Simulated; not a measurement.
# Pt7C4Sm3, PBE: a self-consistent calculation at fixed positions

Program: an electronic-structure code (development build), plane waves with its own PAW datasets. The cell is a known structure type with other elements put in, then strained and with its atoms displaced. It was generated, and needn't be a real material.

## Input

Lengths are in Å, energies in eV and positions fractional. Keys for the starting density, mixing and convergence are left out.

```yaml
crystal:
  lattice:
    - [0.018406, 3.870273, -0.003032]
    - [7.395662, -1.899809, 0.03749]
    - [-1.595892, 1.933358, -7.21481]
  atoms:
    - { symbol: Pt, position: [0.972975, 0.685669, 0.666565] }
    - { symbol: Pt, position: [0.992435, 0.289102, 0.332881] }
    - { symbol: C, position: [0.1199, 0.288354, 0.958029] }
    - { symbol: C, position: [0.828674, 0.675831, 0.038319] }
    - { symbol: Pt, position: [0.291205, 0.59144, 0.885576] }
    - { symbol: Pt, position: [0.591388, 0.393705, 0.1443] }
    - { symbol: Sm, position: [0.228468, 0.660725, 0.305337] }
    - { symbol: Sm, position: [0.796428, 0.333218, 0.685178] }
    - { symbol: Pt, position: [0.477399, 0.50272, 0.53833] }
    - { symbol: Sm, position: [0.527452, 0.995953, 0.00059] }
    - { symbol: C, position: [0.376153, 0.126991, 0.400159] }
    - { symbol: C, position: [0.579818, 0.827853, 0.58713] }
    - { symbol: Pt, position: [0.21861, 0.07523, 0.712443] }
    - { symbol: Pt, position: [0.853962, 0.954387, 0.277368] }
kpoints:
  mp_grid: { grid: [5, 3, 3], shift: [0.0, 0.5, 0.0] }
magnetization:
  spin_polarized: false
scf:
  occupations: { method: fermi_dirac }
  lower_state_search: "off"
hamiltonian:
  pseudopotentials: { kind: paw }
  xc: pbe
basis:
  ecutwfc: 420
```

## Result

- Free energy: -113378.1499 eV per cell, -8098.4393 eV per atom (its zero depends on the PAW datasets)
- Energy extrapolated to zero smearing: -113377.0967 eV per cell
- Valence electrons: 190
- k-points at the start of the run: 23
- Spin: not polarised

Electrons near each atom are the smooth valence density's integral over a sphere (radii in Å: Pt 1.40, C 1.06, Sm 1.40). The spheres may overlap, only waves up to 11 Å⁻¹ are summed, and the values aren't ionic charges.

| Atom | Electrons |
|---|---|
| Pt 1 | 17.51 |
| Pt 2 | 17.44 |
| C 3 | 3.47 |
| C 4 | 3.54 |
| Pt 5 | 17.35 |
| Pt 6 | 17.21 |
| Sm 7 | 14.06 |
| Sm 8 | 14.31 |
| Pt 9 | 17.65 |
| Sm 10 | 13.78 |
| C 11 | 3.40 |
| C 12 | 3.40 |
| Pt 13 | 17.09 |
| Pt 14 | 17.16 |

Long-wave Fourier components of the smooth valence density, as its integral over the cell times exp(-iG·r), in electrons:

| h k l | d, Å | Re | Im |
|---|---|---|---|
| 0 1 0 | 7.220 | -21.8 | -4.22 |
| 0 0 1 | 7.205 | -11.8 | 1.03 |
| 0 1 -1 | 5.782 | 17.3 | 7.49 |
| 0 1 1 | 4.614 | 0.98 | -3.91 |
| 1 0 0 | 3.677 | 2.11 | -5.40 |
| 1 -1 1 | 3.663 | 9.45 | -2.65 |
| 0 2 0 | 3.610 | 13.9 | -7.36 |
| 0 0 2 | 3.603 | -23.7 | -7.86 |
| 1 0 1 | 3.578 | -1.00 | -1.63 |
| 1 -1 0 | 3.560 | -2.24 | 3.45 |
| 0 2 -1 | 3.559 | -15.5 | 0.26 |
| 0 1 -2 | 3.554 | -6.92 | -1.42 |
| 1 1 0 | 3.052 | 18.3 | 6.07 |
| 1 0 -1 | 3.038 | -27.5 | -0.62 |

This state isn't known to be the ground state.
